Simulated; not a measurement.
# F6In2, r2SCAN: a self-consistent calculation at fixed positions

Program: an electronic-structure code (development build), plane waves with its own PAW datasets. The cell is strained, with displaced atoms. It was generated, and needn't be a real material.

## Input

Lengths are in Å, energies in eV and positions fractional. Keys for the starting density, mixing and convergence are left out.

```yaml
crystal:
  lattice:
    - [1.437938, -4.414957, -0.049928]
    - [0.023159, 2.395775, -3.922764]
    - [6.244063, 4.391055, -0.009497]
  atoms:
    - { symbol: F, position: [0.840905, 0.743785, 0.749709] }
    - { symbol: F, position: [0.256702, 0.337866, 0.743388] }
    - { symbol: F, position: [0.689066, 0.171569, 0.753127] }
    - { symbol: F, position: [0.174951, 0.260691, 0.255086] }
    - { symbol: F, position: [0.742125, 0.667163, 0.247212] }
    - { symbol: F, position: [0.340517, 0.827951, 0.254304] }
    - { symbol: In, position: [0.98981, 0.994843, 0.006193] }
    - { symbol: In, position: [0.489185, 0.489064, 0.505573] }
kpoints:
  mp_grid: { grid: [5, 5, 3], shift: [0.5, 0.0, 0.0] }
magnetization:
  spin_polarized: false
scf:
  occupations: { method: fermi_dirac }
  lower_state_search: "off"
hamiltonian:
  pseudopotentials: { kind: paw }
  xc: r2scan
total_charge: -1
basis:
  ecutwfc: 500
```

## Result

- Free energy: -16076.9829 eV per cell, -2009.6229 eV per atom (its zero depends on the PAW datasets)
- Energy extrapolated to zero smearing: -16076.9678 eV per cell
- Valence electrons: 69
- k-points at the start of the run: 38
- Spin: not polarised

Electrons near each atom are the smooth valence density's integral over a sphere (radii in Å: F 0.96, In 1.40). The spheres may overlap, only waves up to 11 Å⁻¹ are summed, and the values aren't ionic charges.

| Atom | Electrons |
|---|---|
| F 1 | 6.71 |
| F 2 | 6.72 |
| F 3 | 6.72 |
| F 4 | 6.71 |
| F 5 | 6.72 |
| F 6 | 6.72 |
| In 7 | 11.15 |
| In 8 | 11.20 |

Long-wave Fourier components of the smooth valence density, as its integral over the cell times exp(-iG·r), in electrons:

| h k l | d, Å | Re | Im |
|---|---|---|---|
| 0 0 1 | 7.158 | -0.43 | -0.04 |
| 1 0 0 | 3.999 | -0.03 | 0.18 |
| 0 1 0 | 3.943 | -1.10 | -0.19 |
| 1 -1 -1 | 3.914 | -0.97 | 0.37 |
| 1 0 -1 | 3.784 | 26.6 | 1.00 |
| 0 1 1 | 3.779 | 26.6 | 0.49 |
| 1 -1 0 | 3.732 | 26.2 | 1.24 |
| 0 0 2 | 3.579 | -19.4 | -1.03 |
| 1 0 1 | 3.257 | 7.16 | 2.68 |
| 0 1 -1 | 3.201 | 7.23 | 1.59 |
| 1 -1 -2 | 3.197 | 7.46 | 1.34 |
| 0 1 2 | 2.951 | 1.07 | 0.11 |
| 1 0 -2 | 2.934 | -0.07 | -0.13 |
| 1 -1 1 | 2.920 | 0.38 | -0.33 |

This state isn't known to be the ground state.
